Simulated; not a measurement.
# Al2C2MgZr2S2, a composed functional: a self-consistent calculation at fixed positions

Program: an electronic-structure code (development build), plane waves with its own PAW datasets. The cell is a stack of two films. It was generated, and needn't be a real material.

## Input

Lengths are in Å, energies in eV and positions fractional. Keys for the starting density, mixing and convergence are left out.

```yaml
crystal:
  lattice:
    - [3.571752, 0.006549, 0.001504]
    - [-0.882758, -6.597069, 0.005552]
    - [0.002915, -0.006198, 6.920926]
  atoms:
    - { symbol: Al, position: [0.994794, 0.945604, 0.283923] }
    - { symbol: Al, position: [0.545999, 0.069446, 0.084102] }
    - { symbol: C, position: [0.12975, 0.230421, 0.179421] }
    - { symbol: C, position: [0.394208, 0.77793, 0.210661] }
    - { symbol: Mg, position: [0.779028, 0.506429, 0.192176] }
    - { symbol: Zr, position: [0.764947, 0.276069, 0.827311] }
    - { symbol: Zr, position: [0.255282, 0.892941, 0.5864] }
    - { symbol: S, position: [0.793159, 0.774321, 0.855323] }
    - { symbol: S, position: [0.248712, 0.398455, 0.576587] }
kpoints:
  mp_grid: { grid: [5, 3, 3], shift: [0.0, 0.0, 0.0] }
magnetization:
  spin_polarized: false
scf:
  occupations: { method: fermi_dirac }
  lower_state_search: "off"
hamiltonian:
  pseudopotentials: { kind: paw }
  xc: { exchange: r2scan, correlation: pbe }
basis:
  ecutwfc: 500
```

## Result

- Free energy: -13708.1180 eV per cell, -1523.1242 eV per atom (its zero depends on the PAW datasets)
- Energy extrapolated to zero smearing: -13708.0425 eV per cell
- Valence electrons: 60
- k-points at the start of the run: 23
- Spin: not polarised

Electrons near each atom are the smooth valence density's integral over a sphere (radii in Å: Al 1.40, C 1.06, Mg 1.40, Zr 1.40, S 1.32). The spheres may overlap, only waves up to 11 Å⁻¹ are summed, and the values aren't ionic charges.

| Atom | Electrons |
|---|---|
| Al 1 | 2.98 |
| Al 2 | 2.83 |
| C 3 | 3.64 |
| C 4 | 3.64 |
| Mg 5 | 8.79 |
| Zr 6 | 10.05 |
| Zr 7 | 9.95 |
| S 8 | 5.31 |
| S 9 | 5.31 |

Long-wave Fourier components of the smooth valence density, as its integral over the cell times exp(-iG·r), in electrons:

| h k l | d, Å | Re | Im |
|---|---|---|---|
| 0 0 1 | 6.921 | 1.75 | 2.12 |
| 0 1 0 | 6.595 | -0.99 | -1.48 |
| 0 1 1 | 4.779 | -1.36 | 1.07 |
| 0 1 -1 | 4.770 | -7.97 | -10.7 |
| 1 0 0 | 3.539 | 2.50 | 3.67 |
| 0 0 2 | 3.461 | -9.80 | -8.71 |
| 1 -1 0 | 3.310 | -6.78 | -7.35 |
| 0 2 0 | 3.298 | -3.59 | 11.9 |
| 1 0 1 | 3.153 | 1.16 | 13.6 |
| 1 0 -1 | 3.150 | 0.54 | 13.9 |
| 0 1 2 | 3.067 | 9.30 | 3.80 |
| 0 1 -2 | 3.062 | 2.74 | 0.70 |
| 1 -1 1 | 2.986 | -1.81 | -3.72 |
| 1 -1 -1 | 2.986 | 1.99 | 3.66 |

This state isn't known to be the ground state.
